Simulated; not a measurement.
# O4Ag4K4, r2SCAN: a self-consistent calculation at fixed positions

Program: an electronic-structure code (development build), plane waves with its own PAW datasets. The cell is a slab in vacuum. It was generated, and needn't be a real material.

## Input

Lengths are in Å, energies in eV and positions fractional. Keys for the starting density, mixing and convergence are left out.

```yaml
crystal:
  lattice:
    - [7.474299, 0.0, 0.0]
    - [-1.916933, 5.10228, 0.0]
    - [0.0, 0.0, 17.553647]
  atoms:
    - { symbol: O, position: [0.18281, 0.318807, 0.086491] }
    - { symbol: O, position: [0.827104, 0.671059, 0.080327] }
    - { symbol: O, position: [0.803041, 0.652356, 0.315281] }
    - { symbol: O, position: [0.215193, 0.396137, 0.319891] }
    - { symbol: Ag, position: [0.500933, 0.511711, 0.084364] }
    - { symbol: Ag, position: [0.764155, 0.67108, 0.2041] }
    - { symbol: Ag, position: [0.498466, 0.518057, 0.309591] }
    - { symbol: Ag, position: [0.220476, 0.403019, 0.200969] }
    - { symbol: K, position: [0.175472, 0.820341, 0.078226] }
    - { symbol: K, position: [0.820501, 0.18952, 0.069478] }
    - { symbol: K, position: [0.815896, 0.168803, 0.324127] }
    - { symbol: K, position: [0.167387, 0.86577, 0.337447] }
kpoints:
  mp_grid: { grid: [3, 4, 1], shift: [0.5, 0.0, 0.0] }
magnetization:
  spin_polarized: false
scf:
  occupations: { method: fermi_dirac }
  lower_state_search: "off"
hamiltonian:
  pseudopotentials: { kind: paw }
  xc: r2scan
basis:
  ecutwfc: 500
```

## Result

- Free energy: -38857.8451 eV per cell, -3238.1538 eV per atom (its zero depends on the PAW datasets)
- Energy extrapolated to zero smearing: -38857.8450 eV per cell
- Valence electrons: 136
- k-points at the start of the run: 7
- Spin: not polarised

Electrons near each atom are the smooth valence density's integral over a sphere (radii in Å: O 0.95, Ag 1.40, K 1.40). The spheres may overlap, only waves up to 11 Å⁻¹ are summed, and the values aren't ionic charges.

| Atom | Electrons |
|---|---|
| O 1 | 5.56 |
| O 2 | 5.53 |
| O 3 | 5.62 |
| O 4 | 5.61 |
| Ag 5 | 17.98 |
| Ag 6 | 18.24 |
| Ag 7 | 18.27 |
| Ag 8 | 18.21 |
| K 9 | 7.88 |
| K 10 | 7.86 |
| K 11 | 7.84 |
| K 12 | 7.85 |

Long-wave Fourier components of the smooth valence density, as its integral over the cell times exp(-iG·r), in electrons:

| h k l | d, Å | Re | Im |
|---|---|---|---|
| 0 0 1 | 17.554 | 33.0 | -103 |
| 0 0 2 | 8.777 | -34.9 | -24.4 |
| 1 0 0 | 6.997 | -7.84 | 0.29 |
| 1 0 1 | 6.500 | -1.14 | 6.39 |
| 1 0 -1 | 6.500 | -1.44 | -5.06 |
| 0 0 3 | 5.851 | 17.0 | -10.6 |
| 1 0 2 | 5.471 | 0.91 | -1.70 |
| 1 0 -2 | 5.471 | 1.47 | 0.32 |
| 0 1 0 | 5.102 | -52.9 | 8.11 |
| 1 -1 0 | 5.055 | 49.9 | 7.60 |
| 0 1 1 | 4.899 | -7.05 | 44.0 |
| 0 1 -1 | 4.899 | -21.6 | -42.2 |
| 1 -1 1 | 4.857 | 19.6 | -39.1 |
| 1 -1 -1 | 4.857 | 5.35 | 43.1 |

This state isn't known to be the ground state.
